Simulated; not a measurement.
# C4B2H12, r2SCAN: a self-consistent calculation at fixed positions

Program: an electronic-structure code (development build), plane waves with its own PAW datasets. The system is an isolated atom, molecule or cluster in a periodic box.

## Input

Lengths are in Å, energies in eV and positions fractional. Keys for the starting density, mixing and convergence are left out.

```yaml
crystal:
  lattice:
    - [16.32293, 0.0, 0.0]
    - [0.0, 15.22947, 0.0]
    - [0.0, 0.0, 15.977497]
  atoms:
    - { symbol: C, position: [0.6284727, 0.432097792, 0.543064982] }
    - { symbol: C, position: [0.552469291, 0.449533613, 0.594027571] }
    - { symbol: C, position: [0.510422135, 0.531570712, 0.562460696] }
    - { symbol: B, position: [0.467505474, 0.511973549, 0.474301256] }
    - { symbol: C, position: [0.487965805, 0.575392568, 0.397689044] }
    - { symbol: B, position: [0.404522949, 0.427983453, 0.462702765] }
    - { symbol: H, position: [0.661547765, 0.491519561, 0.534330183] }
    - { symbol: H, position: [0.609883584, 0.405498356, 0.485293772] }
    - { symbol: H, position: [0.665610819, 0.385760261, 0.576383985] }
    - { symbol: H, position: [0.508747289, 0.394168465, 0.58760772] }
    - { symbol: H, position: [0.566598823, 0.457872549, 0.658381323] }
    - { symbol: H, position: [0.553238872, 0.581822846, 0.55664389] }
    - { symbol: H, position: [0.464704324, 0.551588513, 0.606825345] }
    - { symbol: H, position: [0.464945267, 0.641602024, 0.40642779] }
    - { symbol: H, position: [0.55314428, 0.578836167, 0.388193607] }
    - { symbol: H, position: [0.461272659, 0.548542608, 0.341618677] }
    - { symbol: H, position: [0.430694661, 0.358397976, 0.462377311] }
    - { symbol: H, position: [0.334389181, 0.435612931, 0.454055429] }
kpoints:
  mp_grid: { grid: [1, 1, 1], shift: [0.0, 0.0, 0.0] }
magnetization:
  spin_polarized: false
scf:
  occupations: { method: fermi_dirac }
  lower_state_search: "off"
hamiltonian:
  pseudopotentials: { kind: paw }
  xc: r2scan
basis:
  ecutwfc: 500
```

## Result

- Free energy: -1511.7398 eV per cell, -83.9855 eV per atom (its zero depends on the PAW datasets)
- Energy extrapolated to zero smearing: -1511.7398 eV per cell
- Valence electrons: 34
- k-points at the start of the run: 1
- Spin: not polarised

Electrons near each atom are the smooth valence density's integral over a sphere (radii in Å: C 1.06, B 1.15, H 0.66). The spheres may overlap, only waves up to 11 Å⁻¹ are summed, and the values aren't ionic charges.

| Atom | Electrons |
|---|---|
| C 1 | 4.77 |
| C 2 | 4.73 |
| C 3 | 4.72 |
| B 4 | 3.41 |
| C 5 | 4.62 |
| B 6 | 3.29 |
| H 7 | 0.92 |
| H 8 | 0.93 |
| H 9 | 0.91 |
| H 10 | 0.87 |
| H 11 | 0.93 |
| H 12 | 0.95 |
| H 13 | 0.90 |
| H 14 | 0.87 |
| H 15 | 0.89 |
| H 16 | 0.90 |
| H 17 | 0.83 |
| H 18 | 0.82 |

Long-wave Fourier components of the smooth valence density, as its integral over the cell times exp(-iG·r), in electrons:

| h k l | d, Å | Re | Im |
|---|---|---|---|
| 1 0 0 | 16.323 | -29.3 | 3.29 |
| 0 0 1 | 15.977 | -29.4 | 1.57 |
| 0 1 0 | 15.229 | -30.1 | -2.30 |
| 1 0 1 | 11.418 | 21.7 | -3.96 |
| 1 0 -1 | 11.418 | 28.6 | -1.77 |
| 1 1 0 | 11.135 | 27.4 | -2.23 |
| 1 -1 0 | 11.135 | 24.6 | -3.85 |
| 0 1 1 | 11.024 | 28.8 | 0.76 |
| 0 1 -1 | 11.024 | 23.4 | 4.30 |
| 1 1 1 | 9.136 | -22.8 | 3.85 |
| 1 1 -1 | 9.136 | -24.1 | -0.83 |
| 1 -1 1 | 9.136 | -15.7 | 4.11 |
| 1 -1 -1 | 9.136 | -26.7 | 3.45 |
| 2 0 0 | 8.162 | 18.6 | -4.13 |

This state isn't known to be the ground state.
